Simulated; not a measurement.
# Rh2K6, PBE: a self-consistent calculation at fixed positions

Program: an electronic-structure code (development build), plane waves with its own PAW datasets. The cell is a known structure type with other elements put in, at an estimated volume. It was generated, and needn't be a real material.

## Input

Lengths are in Å, energies in eV and positions fractional. Keys for the starting density, mixing and convergence are left out.

```yaml
crystal:
  lattice:
    - [5.69119, 0.0, 0.0]
    - [-2.845595, 4.92872, 0.0]
    - [0.0, 0.0, 10.053294]
  atoms:
    - { symbol: Rh, position: [0.3333, 0.6667, 0.25] }
    - { symbol: Rh, position: [0.6666, 0.3333, 0.75] }
    - { symbol: K, position: [0.0, 0.0, 0.25] }
    - { symbol: K, position: [0.0, 0.0, 0.75] }
    - { symbol: K, position: [0.3333, 0.6667, 0.583] }
    - { symbol: K, position: [0.6666, 0.3333, 0.083] }
    - { symbol: K, position: [0.3333, 0.6667, 0.917] }
    - { symbol: K, position: [0.6667, 0.3334, 0.417] }
kpoints:
  mp_grid: { grid: [4, 4, 2], shift: [0.0, 0.0, 0.0] }
magnetization:
  spin_polarized: false
scf:
  occupations: { method: fermi_dirac }
  lower_state_search: "off"
hamiltonian:
  pseudopotentials: { kind: paw }
  xc: pbe
basis:
  ecutwfc: 420
```

## Result

- Free energy: -22028.2756 eV per cell, -2753.5345 eV per atom (its zero depends on the PAW datasets)
- Energy extrapolated to zero smearing: -22028.1543 eV per cell
- Valence electrons: 88
- k-points at the start of the run: 20
- Spin: not polarised

Electrons near each atom are the smooth valence density's integral over a sphere (radii in Å: Rh 1.40, K 1.40). The spheres may overlap, only waves up to 11 Å⁻¹ are summed, and the values aren't ionic charges.

| Atom | Electrons |
|---|---|
| Rh 1 | 16.01 |
| Rh 2 | 16.01 |
| K 3 | 7.88 |
| K 4 | 7.88 |
| K 5 | 7.86 |
| K 6 | 7.86 |
| K 7 | 7.86 |
| K 8 | 7.86 |

Long-wave Fourier components of the smooth valence density, as its integral over the cell times exp(-iG·r), in electrons:

| h k l | d, Å | Re | Im |
|---|---|---|---|
| 0 0 2 | 5.027 | -29.1 | 0.00 |
| 0 1 0 | 4.929 | -14.5 | 0.00 |
| 1 0 0 | 4.929 | -14.5 | -0.01 |
| 1 -1 0 | 4.929 | -14.5 | -0.01 |
| 0 1 1 | 4.426 | 12.6 | 0.00 |
| 0 1 -1 | 4.426 | -12.6 | 0.00 |
| 1 0 1 | 4.426 | -12.6 | -0.01 |
| 1 0 -1 | 4.426 | 12.6 | 0.00 |
| 1 -1 1 | 4.426 | 12.6 | 0.00 |
| 1 -1 -1 | 4.426 | -12.6 | 0.00 |
| 0 1 2 | 3.519 | -5.09 | 0.00 |
| 0 1 -2 | 3.519 | -5.09 | 0.00 |
| 1 0 2 | 3.519 | -5.09 | 0.01 |
| 1 0 -2 | 3.519 | -5.09 | 0.00 |

This state isn't known to be the ground state.
